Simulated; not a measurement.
# YbNd2, a composed functional: a self-consistent calculation at fixed positions

Program: an electronic-structure code (development build), plane waves with its own PAW datasets. The cell is a known structure type with other elements put in, at an estimated volume. It was generated, and needn't be a real material.

## Input

Lengths are in Å, energies in eV and positions fractional. Keys for the starting density, mixing and convergence are left out.

```yaml
crystal:
  lattice:
    - [0.0, 4.78595867, 0.0]
    - [4.78595867, 0.0, 0.0]
    - [2.39297934, 2.39297934, -5.69035014]
  atoms:
    - { symbol: Yb, position: [0.0, 0.0, 0.0] }
    - { symbol: Nd, position: [0.75, 0.25, 0.5] }
    - { symbol: Nd, position: [0.25, 0.75, 0.5] }
kpoints:
  mp_grid: { grid: [4, 4, 3], shift: [0.0, 0.0, 0.0] }
magnetization:
  spin_polarized: false
scf:
  occupations: { method: fermi_dirac }
  lower_state_search: "off"
hamiltonian:
  pseudopotentials: { kind: paw }
  xc: { exchange: rpbe, correlation: lyp }
basis:
  ecutwfc: 420
```

## Result

- Free energy: -28461.1436 eV per cell, -9487.0479 eV per atom (its zero depends on the PAW datasets)
- Energy extrapolated to zero smearing: -28460.5831 eV per cell
- Valence electrons: 52
- k-points at the start of the run: 17
- Spin: not polarised

Electrons near each atom are the smooth valence density's integral over a sphere (radii in Å: Yb 1.40, Nd 1.40). The spheres may overlap, only waves up to 11 Å⁻¹ are summed, and the values aren't ionic charges.

| Atom | Electrons |
|---|---|
| Yb 1 | 21.99 |
| Nd 2 | 11.60 |
| Nd 3 | 11.60 |

Long-wave Fourier components of the smooth valence density, as its integral over the cell times exp(-iG·r), in electrons:

| h k l | d, Å | Re | Im |
|---|---|---|---|
| 0 0 1 | 5.690 | -0.92 | 0.00 |
| 0 1 0 | 4.412 | 19.5 | 0.00 |
| 0 1 1 | 4.412 | 19.5 | 0.00 |
| 1 0 0 | 4.412 | 19.5 | 0.00 |
| 1 0 1 | 4.412 | 19.5 | 0.00 |
| 1 1 1 | 3.384 | 2.84 | 0.00 |
| 1 -1 0 | 3.384 | 2.84 | 0.00 |
| 0 1 2 | 2.973 | 16.2 | 0.00 |
| 0 1 -1 | 2.973 | 16.2 | 0.00 |
| 1 0 2 | 2.973 | 16.2 | 0.00 |
| 1 0 -1 | 2.973 | 16.2 | 0.00 |
| 1 1 0 | 2.909 | 28.8 | 0.00 |
| 1 1 2 | 2.909 | 28.7 | 0.00 |
| 1 -1 1 | 2.909 | 28.7 | 0.00 |

This state isn't known to be the ground state.
